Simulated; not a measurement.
# Co3B2CeNi2C2O6, a composed functional: a self-consistent calculation at fixed positions

Program: an electronic-structure code (development build), plane waves with its own PAW datasets. The cell is a stack of two films. It was generated, and needn't be a real material.

## Input

Lengths are in Å, energies in eV and positions fractional. Keys for the starting density, mixing and convergence are left out.

```yaml
crystal:
  lattice:
    - [4.977584, 0.005871, 0.027347]
    - [2.493874, 4.309125, -0.000749]
    - [0.04636, -0.028233, 8.304122]
  atoms:
    - { symbol: Co, position: [0.272652, 0.259078, 0.292838] }
    - { symbol: Co, position: [0.269713, 0.733917, 0.304] }
    - { symbol: Co, position: [0.763467, 0.284071, 0.299783] }
    - { symbol: B, position: [0.181047, 0.080105, 0.099142] }
    - { symbol: B, position: [0.440678, 0.442149, 0.098406] }
    - { symbol: Ce, position: [0.844284, 0.723483, 0.083535] }
    - { symbol: Ni, position: [0.451193, 0.016275, 0.874287] }
    - { symbol: Ni, position: [0.750973, 0.410687, 0.603224] }
    - { symbol: C, position: [0.105785, 0.760362, 0.738728] }
    - { symbol: C, position: [0.47194, 0.032034, 0.476575] }
    - { symbol: O, position: [0.12392, 0.438253, 0.741133] }
    - { symbol: O, position: [0.379602, 0.717165, 0.749704] }
    - { symbol: O, position: [0.798608, 0.041348, 0.755488] }
    - { symbol: O, position: [0.447749, 0.315228, 0.475407] }
    - { symbol: O, position: [0.122126, 0.05858, 0.461221] }
    - { symbol: O, position: [0.674108, 0.774915, 0.464661] }
kpoints:
  mp_grid: { grid: [4, 4, 2], shift: [0.5, 0.5, 0.5] }
magnetization:
  spin_polarized: false
scf:
  occupations: { method: fermi_dirac, width: 0.141 }
  lower_state_search: "off"
hamiltonian:
  pseudopotentials: { kind: paw }
  xc: { exchange: rpbe, correlation: pbe }
basis:
  ecutwfc: 420
```

## Result

- Free energy: -37888.8395 eV per cell, -2368.0525 eV per atom (its zero depends on the PAW datasets)
- Energy extrapolated to zero smearing: -37888.3735 eV per cell
- Valence electrons: 149
- k-points at the start of the run: 16
- Spin: not polarised

Electrons near each atom are the smooth valence density's integral over a sphere (radii in Å: Co 1.39, B 1.15, Ce 1.40, Ni 1.38, C 1.06, O 0.95). The spheres may overlap, only waves up to 11 Å⁻¹ are summed, and the values aren't ionic charges.

| Atom | Electrons |
|---|---|
| Co 1 | 17.86 |
| Co 2 | 17.11 |
| Co 3 | 16.96 |
| B 4 | 2.61 |
| B 5 | 2.54 |
| Ce 6 | 9.45 |
| Ni 7 | 17.70 |
| Ni 8 | 17.55 |
| C 9 | 4.75 |
| C 10 | 5.63 |
| O 11 | 5.60 |
| O 12 | 5.96 |
| O 13 | 5.70 |
| O 14 | 5.94 |
| O 15 | 5.70 |
| O 16 | 6.13 |

Long-wave Fourier components of the smooth valence density, as its integral over the cell times exp(-iG·r), in electrons:

| h k l | d, Å | Re | Im |
|---|---|---|---|
| 0 0 1 | 8.304 | -23.7 | -15.3 |
| 1 1 0 | 4.314 | 0.77 | -11.2 |
| 0 1 0 | 4.306 | 1.20 | -16.1 |
| 1 0 0 | 4.305 | -16.9 | -5.28 |
| 0 0 2 | 4.152 | -27.9 | 21.6 |
| 1 0 1 | 3.842 | -15.6 | -11.6 |
| 1 1 1 | 3.838 | -17.3 | -0.14 |
| 0 1 -1 | 3.833 | 25.3 | 8.08 |
| 1 1 -1 | 3.818 | -24.1 | 22.6 |
| 0 1 1 | 3.812 | 6.27 | 20.8 |
| 1 0 -1 | 3.802 | 12.5 | -2.21 |
| 1 0 2 | 3.008 | 20.3 | -0.04 |
| 1 1 2 | 3.001 | -20.6 | -16.1 |
| 0 1 -2 | 2.999 | 2.02 | -19.8 |

This state isn't known to be the ground state.
